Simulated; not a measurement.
# Be2Ge, PBE: a self-consistent calculation at fixed positions

Program: an electronic-structure code (development build), plane waves with its own PAW datasets. The cell is a known structure type with other elements put in, at an estimated volume. It was generated, and needn't be a real material.

## Input

Lengths are in Å, energies in eV and positions fractional. Keys for the starting density, mixing and convergence are left out.

```yaml
crystal:
  lattice:
    - [0.0, 2.692734, 2.692734]
    - [2.692734, 0.0, 2.692734]
    - [2.692734, 2.692734, 0.0]
  atoms:
    - { symbol: Be, position: [0.25, 0.25, 0.25] }
    - { symbol: Be, position: [0.75, 0.75, 0.75] }
    - { symbol: Ge, position: [0.0, 0.0, 0.0] }
kpoints:
  mp_grid: { grid: [6, 6, 6], shift: [0.0, 0.0, 0.0] }
magnetization:
  spin_polarized: false
scf:
  occupations: { method: fermi_dirac }
  lower_state_search: "off"
hamiltonian:
  pseudopotentials: { kind: paw }
  xc: pbe
basis:
  ecutwfc: 420
```

## Result

- Free energy: -4479.7386 eV per cell, -1493.2462 eV per atom (its zero depends on the PAW datasets)
- Energy extrapolated to zero smearing: -4479.7342 eV per cell
- Valence electrons: 18
- k-points at the start of the run: 16
- Spin: not polarised

Electrons near each atom are the smooth valence density's integral over a sphere (radii in Å: Be 1.31, Ge 1.40). The spheres may overlap, only waves up to 11 Å⁻¹ are summed, and the values aren't ionic charges.

| Atom | Electrons |
|---|---|
| Be 1 | 1.92 |
| Be 2 | 1.92 |
| Ge 3 | 13.48 |

Long-wave Fourier components of the smooth valence density, as its integral over the cell times exp(-iG·r), in electrons:

| h k l | d, Å | Re | Im |
|---|---|---|---|
| 0 0 1 | 3.109 | 9.93 | 0.00 |
| 0 1 0 | 3.109 | 9.93 | 0.00 |
| 1 0 0 | 3.109 | 9.93 | 0.00 |
| 1 1 1 | 3.109 | 9.93 | 0.00 |
| 0 1 1 | 2.693 | 8.35 | 0.00 |
| 1 0 1 | 2.693 | 8.35 | 0.00 |
| 1 1 0 | 2.693 | 8.35 | 0.00 |
| 0 1 -1 | 1.904 | 6.94 | 0.00 |
| 1 0 -1 | 1.904 | 6.94 | 0.00 |
| 1 1 2 | 1.904 | 6.94 | 0.00 |
| 1 2 1 | 1.904 | 6.94 | 0.00 |
| 1 -1 0 | 1.904 | 6.94 | 0.00 |
| 2 1 1 | 1.904 | 6.94 | 0.00 |
| 0 1 2 | 1.624 | 5.99 | 0.00 |

This state isn't known to be the ground state.
